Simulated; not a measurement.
# Si4S4Hf4, PBE: a self-consistent calculation at fixed positions

Program: an electronic-structure code (development build), plane waves with its own PAW datasets. The cell is disordered. It was generated, and needn't be a real material.

## Input

Lengths are in Å, energies in eV and positions fractional. Keys for the starting density, mixing and convergence are left out.

```yaml
crystal:
  lattice:
    - [6.40819, 0.701944, -1.034466]
    - [-1.308964, 4.884328, -0.000442]
    - [-1.774111, 1.158745, 6.475101]
  atoms:
    - { symbol: Si, position: [0.050286, 0.790524, 0.88354] }
    - { symbol: Si, position: [0.046866, 0.398325, 0.543188] }
    - { symbol: Si, position: [0.061144, 0.246657, 0.872873] }
    - { symbol: Si, position: [0.272079, 0.478636, 0.14235] }
    - { symbol: S, position: [0.007741, 0.851502, 0.542819] }
    - { symbol: S, position: [0.570136, 0.481193, 0.081484] }
    - { symbol: S, position: [0.818737, 0.759929, 0.045972] }
    - { symbol: S, position: [0.13676, 0.704286, 0.306894] }
    - { symbol: Hf, position: [0.523134, 0.946324, 0.670296] }
    - { symbol: Hf, position: [0.420786, 0.998247, 0.159208] }
    - { symbol: Hf, position: [0.645779, 0.521112, 0.488976] }
    - { symbol: Hf, position: [0.912841, 0.207616, 0.184771] }
kpoints:
  mp_grid: { grid: [3, 4, 3], shift: [0.0, 0.5, 0.0] }
magnetization:
  spin_polarized: false
scf:
  occupations: { method: fermi_dirac }
  lower_state_search: "off"
hamiltonian:
  pseudopotentials: { kind: paw }
  xc: pbe
basis:
  ecutwfc: 420
```

## Result

- Free energy: -69030.7657 eV per cell, -5752.5638 eV per atom (its zero depends on the PAW datasets)
- Energy extrapolated to zero smearing: -69030.6403 eV per cell
- Valence electrons: 144
- k-points at the start of the run: 18
- Spin: not polarised

Electrons near each atom are the smooth valence density's integral over a sphere (radii in Å: Si 1.40, S 1.32, Hf 1.40). The spheres may overlap, only waves up to 11 Å⁻¹ are summed, and the values aren't ionic charges.

| Atom | Electrons |
|---|---|
| Si 1 | 4.16 |
| Si 2 | 3.97 |
| Si 3 | 4.00 |
| Si 4 | 4.42 |
| S 5 | 5.70 |
| S 6 | 5.94 |
| S 7 | 6.11 |
| S 8 | 5.98 |
| Hf 9 | 23.83 |
| Hf 10 | 24.25 |
| Hf 11 | 24.11 |
| Hf 12 | 24.27 |

Long-wave Fourier components of the smooth valence density, as the integral over the cell of the density times exp(-iG·r), in electrons:

| h k l | d, Å | Re | Im |
|---|---|---|---|
| 0 0 1 | 6.165 | -6.72 | -26.6 |
| 1 0 0 | 6.004 | -24.0 | 19.5 |
| 1 0 -1 | 5.406 | 16.7 | -0.69 |
| 0 1 0 | 4.908 | 20.1 | -1.33 |
| 0 1 1 | 4.254 | 0.18 | -12.7 |
| 1 -1 -1 | 4.131 | -10.2 | 7.90 |
| 1 -1 0 | 3.932 | -21.6 | 0.63 |
| 1 1 0 | 3.680 | -9.28 | -36.6 |
| 1 0 1 | 3.679 | 12.6 | -28.2 |
| 0 1 -1 | 3.527 | 38.0 | -13.2 |
| 1 1 -1 | 3.281 | 9.48 | 23.4 |
| 1 0 -2 | 3.274 | -5.71 | -5.70 |
| 2 0 -1 | 3.201 | -27.9 | 32.7 |
| 1 -1 -2 | 3.084 | 23.4 | -54.6 |

This state isn't known to be the ground state.
